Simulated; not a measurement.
# Ho2Ta2O8, r2SCAN: a self-consistent calculation at fixed positions

Program: an electronic-structure code (development build), plane waves with its own PAW datasets. The cell matches entry 7707608 of the Crystallography Open Database, at 0.979 times its volume per atom.

## Input

Lengths are in Å, energies in eV and positions fractional. Keys for the starting density, mixing and convergence are left out.

```yaml
crystal:
  lattice:
    - [5.079103, 0.0, 0.0]
    - [0.0, 5.417703, 0.0]
    - [-0.593345, 0.0, 5.231759]
  atoms:
    - { symbol: Ho, position: [0.5, 0.73345, 0.25] }
    - { symbol: Ho, position: [0.5, 0.26655, 0.75] }
    - { symbol: Ta, position: [0.0, 0.1945, 0.25] }
    - { symbol: Ta, position: [0.0, 0.8055, 0.75] }
    - { symbol: O, position: [0.2491, 0.4171, 0.3987] }
    - { symbol: O, position: [0.7509, 0.4171, 0.1013] }
    - { symbol: O, position: [0.7509, 0.5829, 0.6013] }
    - { symbol: O, position: [0.2491, 0.5829, 0.8987] }
    - { symbol: O, position: [0.2316, 0.0617, 0.0041] }
    - { symbol: O, position: [0.7684, 0.0617, 0.4959] }
    - { symbol: O, position: [0.7684, 0.9383, 0.9959] }
    - { symbol: O, position: [0.2316, 0.9383, 0.5041] }
kpoints:
  mp_grid: { grid: [4, 4, 4], shift: [0.5, 0.0, 0.5] }
magnetization:
  spin_polarized: false
scf:
  occupations: { method: fermi_dirac, width: 0.0346 }
  lower_state_search: standard
hamiltonian:
  pseudopotentials: { kind: paw }
  xc: r2scan
basis:
  ecutwfc: 500
```

## Result

- Free energy: -47112.5817 eV per cell, -3926.0485 eV per atom (its zero depends on the PAW datasets)
- Energy extrapolated to zero smearing: -47112.4735 eV per cell
- Valence electrons: 116
- k-points at the start of the run: 24
- Spin: not polarised

Electrons near each atom are the smooth valence density's integral over a sphere (radii in Å: Ho 1.40, Ta 1.40, O 0.95). The spheres may overlap, only waves up to 11 Å⁻¹ are summed, and the values aren't ionic charges.

| Atom | Electrons |
|---|---|
| Ho 1 | 18.92 |
| Ho 2 | 18.92 |
| Ta 3 | 12.04 |
| Ta 4 | 12.04 |
| O 5 | 5.84 |
| O 6 | 5.84 |
| O 7 | 5.84 |
| O 8 | 5.84 |
| O 9 | 5.83 |
| O 10 | 5.83 |
| O 11 | 5.83 |
| O 12 | 5.83 |

Long-wave Fourier components of the smooth valence density, as its integral over the cell times exp(-iG·r), in electrons:

| h k l | d, Å | Re | Im |
|---|---|---|---|
| 0 1 0 | 5.418 | 4.39 | 0.00 |
| 1 0 0 | 5.047 | -12.8 | 0.00 |
| 0 1 1 | 3.763 | 9.31 | 0.00 |
| 0 1 -1 | 3.763 | -9.31 | 0.00 |
| 1 1 0 | 3.693 | 10.5 | 0.00 |
| 1 -1 0 | 3.693 | 10.5 | 0.00 |
| 1 1 -1 | 3.141 | 40.8 | 0.00 |
| 1 -1 -1 | 3.141 | -40.8 | 0.00 |
| 1 1 1 | 2.906 | -37.5 | 0.00 |
| 1 -1 1 | 2.906 | 37.5 | 0.00 |
| 0 2 0 | 2.709 | -12.6 | 0.00 |
| 0 0 2 | 2.616 | -13.9 | 0.00 |
| 2 0 0 | 2.523 | 2.40 | 0.00 |
| 1 0 -2 | 2.437 | 0.81 | 0.00 |

This state isn't known to be the ground state.
